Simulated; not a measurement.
# Ca2Ir2O6, a composed functional: a self-consistent calculation at fixed positions

Program: an electronic-structure code (development build), plane waves with its own PAW datasets. The cell is a slab in vacuum. It was generated, and needn't be a real material.

## Input

Lengths are in Å, energies in eV and positions fractional. Keys for the starting density, mixing and convergence are left out.

```yaml
crystal:
  lattice:
    - [7.11936, 0.0, 0.0]
    - [-0.188579, -5.038676, 0.0]
    - [0.0, 0.0, 12.428345]
  atoms:
    - { symbol: Ca, position: [0.741208, 0.542607, 0.048831] }
    - { symbol: Ca, position: [0.241536, 0.614654, 0.178973] }
    - { symbol: Ir, position: [0.005553, 0.086095, 0.105681] }
    - { symbol: Ir, position: [0.475814, 0.098376, 0.129509] }
    - { symbol: O, position: [0.740728, 0.963332, 0.130177] }
    - { symbol: O, position: [0.257558, 0.217688, 0.100383] }
    - { symbol: O, position: [0.538845, 0.406742, 0.198583] }
    - { symbol: O, position: [0.075742, 0.750858, 0.019192] }
    - { symbol: O, position: [0.452359, 0.731946, 0.017065] }
    - { symbol: O, position: [0.966319, 0.42514, 0.196474] }
kpoints:
  mp_grid: { grid: [3, 4, 1], shift: [0.5, 0.5, 0.0] }
magnetization:
  spin_polarized: false
scf:
  occupations: { method: fermi_dirac }
  lower_state_search: "off"
hamiltonian:
  pseudopotentials: { kind: paw }
  xc: { exchange: rpw86, correlation: lyp }
basis:
  ecutwfc: 420
```

## Result

- Free energy: -31110.7871 eV per cell, -3111.0787 eV per atom (its zero depends on the PAW datasets)
- Energy extrapolated to zero smearing: -31110.5570 eV per cell
- Valence electrons: 90
- k-points at the start of the run: 6
- Spin: not polarised

Electrons near each atom are the smooth valence density's integral over a sphere (radii in Å: Ca 1.40, Ir 1.40, O 0.95). The spheres may overlap, only waves up to 11 Å⁻¹ are summed, and the values aren't ionic charges.

| Atom | Electrons |
|---|---|
| Ca 1 | 8.48 |
| Ca 2 | 8.66 |
| Ir 3 | 16.06 |
| Ir 4 | 16.66 |
| O 5 | 5.66 |
| O 6 | 5.95 |
| O 7 | 5.66 |
| O 8 | 5.46 |
| O 9 | 5.43 |
| O 10 | 5.55 |

Long-wave Fourier components of the smooth valence density, as its integral over the cell times exp(-iG·r), in electrons:

| h k l | d, Å | Re | Im |
|---|---|---|---|
| 0 0 1 | 12.428 | 61.7 | -53.7 |
| 1 0 0 | 7.114 | -0.77 | -4.55 |
| 0 0 2 | 6.214 | 7.67 | -60.5 |
| 1 0 1 | 6.174 | -3.24 | -0.46 |
| 1 0 -1 | 6.174 | 4.41 | -3.49 |
| 0 1 0 | 5.039 | 5.93 | -6.32 |
| 1 0 2 | 4.680 | -0.21 | 3.15 |
| 1 0 -2 | 4.680 | 5.92 | 2.23 |
| 0 1 1 | 4.670 | -2.98 | -3.88 |
| 0 1 -1 | 4.670 | 18.7 | 2.20 |
| 1 -1 0 | 4.186 | 0.25 | -2.32 |
| 0 0 3 | 4.143 | -21.6 | -29.0 |
| 1 1 0 | 4.041 | 0.95 | -0.13 |
| 1 -1 1 | 3.967 | 3.50 | -1.20 |

This state isn't known to be the ground state.
